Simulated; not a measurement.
# P2CoTe4, PBE: a self-consistent calculation at fixed positions

Program: an electronic-structure code (development build), plane waves with its own PAW datasets. The cell is a known structure type with other elements put in, then strained and with its atoms displaced. It was generated, and needn't be a real material.

## Input

Lengths are in Å, energies in eV and positions fractional. Keys for the starting density, mixing and convergence are left out.

```yaml
crystal:
  lattice:
    - [-0.019864, 5.969024, -0.000439]
    - [5.973298, -0.019864, -0.001951]
    - [2.978704, 2.975028, -6.114871]
  atoms:
    - { symbol: P, position: [0.510781, 0.480842, 0.996349] }
    - { symbol: Co, position: [0.988618, 0.017583, 0.01178] }
    - { symbol: P, position: [0.756283, 0.262433, 0.471296] }
    - { symbol: Te, position: [0.365232, 0.345762, 0.761582] }
    - { symbol: Te, position: [0.661086, 0.117219, 0.254618] }
    - { symbol: Te, position: [0.898297, 0.91387, 0.76468] }
    - { symbol: Te, position: [0.168379, 0.615782, 0.217244] }
kpoints:
  mp_grid: { grid: [4, 4, 3], shift: [0.0, 0.0, 0.0] }
magnetization:
  spin_polarized: false
scf:
  occupations: { method: fermi_dirac }
  lower_state_search: "off"
hamiltonian:
  pseudopotentials: { kind: paw }
  xc: pbe
basis:
  ecutwfc: 420
```

## Result

- Free energy: -34554.6472 eV per cell, -4936.3782 eV per atom (its zero depends on the PAW datasets)
- Energy extrapolated to zero smearing: -34554.5496 eV per cell
- Valence electrons: 91
- k-points at the start of the run: 26
- Spin: not polarised

Electrons near each atom are the smooth valence density's integral over a sphere (radii in Å: P 1.39, Co 1.39, Te 1.40). The spheres may overlap, only waves up to 11 Å⁻¹ are summed, and the values aren't ionic charges.

| Atom | Electrons |
|---|---|
| P 1 | 4.39 |
| Co 2 | 16.83 |
| P 3 | 4.47 |
| Te 4 | 14.08 |
| Te 5 | 14.23 |
| Te 6 | 14.04 |
| Te 7 | 14.08 |

Long-wave Fourier components of the smooth valence density, as its integral over the cell times exp(-iG·r), in electrons:

| h k l | d, Å | Re | Im |
|---|---|---|---|
| 0 0 1 | 6.114 | 20.4 | -1.52 |
| 0 1 1 | 5.368 | 13.2 | 5.74 |
| 0 1 0 | 5.366 | 15.2 | -9.77 |
| 1 0 1 | 5.364 | 16.1 | -3.52 |
| 1 0 0 | 5.364 | 13.2 | 2.52 |
| 1 -1 0 | 4.236 | 15.1 | 8.81 |
| 1 1 1 | 4.208 | 15.5 | -0.67 |
| 1 -1 -1 | 3.483 | 11.1 | -37.4 |
| 1 -1 1 | 3.482 | 24.3 | 42.8 |
| 1 1 2 | 3.467 | 12.7 | -41.4 |
| 1 1 0 | 3.466 | 23.5 | 39.6 |
| 0 1 2 | 3.368 | 11.4 | 2.35 |
| 1 0 2 | 3.366 | 5.82 | 0.29 |
| 1 0 -1 | 3.366 | 10.6 | -3.90 |

This state isn't known to be the ground state.
